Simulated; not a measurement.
# RbNbO3, PBE: a self-consistent calculation at fixed positions

Program: an electronic-structure code (development build), plane waves with its own PAW datasets. The cell is strained, with displaced atoms. It was generated, and needn't be a real material.

## Input

Lengths are in Å, energies in eV and positions fractional. Keys for the starting density, mixing and convergence are left out.

```yaml
crystal:
  lattice:
    - [-3.946151, 0.005163, 0.023191]
    - [-0.013269, -2.930577, 2.97018]
    - [-0.0208, 2.921643, 2.96131]
  atoms:
    - { symbol: Rb, position: [0.022988, 0.994286, 0.995562] }
    - { symbol: Nb, position: [0.514826, 0.500106, 0.497884] }
    - { symbol: O, position: [0.062031, 0.435554, 0.454648] }
    - { symbol: O, position: [0.421837, 0.992799, 0.461428] }
    - { symbol: O, position: [0.511586, 0.460589, 0.97912] }
kpoints:
  mp_grid: { grid: [5, 4, 4], shift: [0.0, 0.0, 0.5] }
magnetization:
  spin_polarized: false
scf:
  occupations: { method: fermi_dirac }
  lower_state_search: "off"
hamiltonian:
  pseudopotentials: { kind: paw }
  xc: pbe
basis:
  ecutwfc: 420
```

## Result

- Free energy: -9525.3426 eV per cell, -1905.0685 eV per atom (its zero depends on the PAW datasets)
- Energy extrapolated to zero smearing: -9525.3425 eV per cell
- Valence electrons: 40
- k-points at the start of the run: 40
- Spin: not polarised

Electrons near each atom are the smooth valence density's integral over a sphere (radii in Å: Rb 1.40, Nb 1.40, O 0.95). The spheres may overlap, only waves up to 11 Å⁻¹ are summed, and the values aren't ionic charges.

| Atom | Electrons |
|---|---|
| Rb 1 | 7.60 |
| Nb 2 | 11.74 |
| O 3 | 5.78 |
| O 4 | 5.66 |
| O 5 | 5.68 |

Long-wave Fourier components of the smooth valence density, as the integral over the cell of the density times exp(-iG·r), in electrons:

| h k l | d, Å | Re | Im |
|---|---|---|---|
| 0 1 0 | 4.172 | -7.49 | -2.88 |
| 0 0 1 | 4.159 | -7.75 | -1.97 |
| 1 0 0 | 3.946 | -7.76 | -4.09 |
| 0 1 1 | 2.966 | 5.62 | 0.22 |
| 0 1 -1 | 2.926 | 6.08 | 0.83 |
| 1 0 1 | 2.877 | 4.75 | 2.21 |
| 1 1 0 | 2.876 | 6.37 | -2.52 |
| 1 -1 0 | 2.858 | 7.21 | -1.36 |
| 1 0 -1 | 2.849 | 6.62 | 3.42 |
| 1 1 1 | 2.384 | 7.70 | 5.02 |
| 1 -1 -1 | 2.358 | 6.54 | -4.26 |
| 1 -1 1 | 2.353 | 7.59 | -0.21 |
| 1 1 -1 | 2.347 | 8.62 | 0.34 |
| 0 2 0 | 2.086 | 14.4 | 4.33 |

This state isn't known to be the ground state.
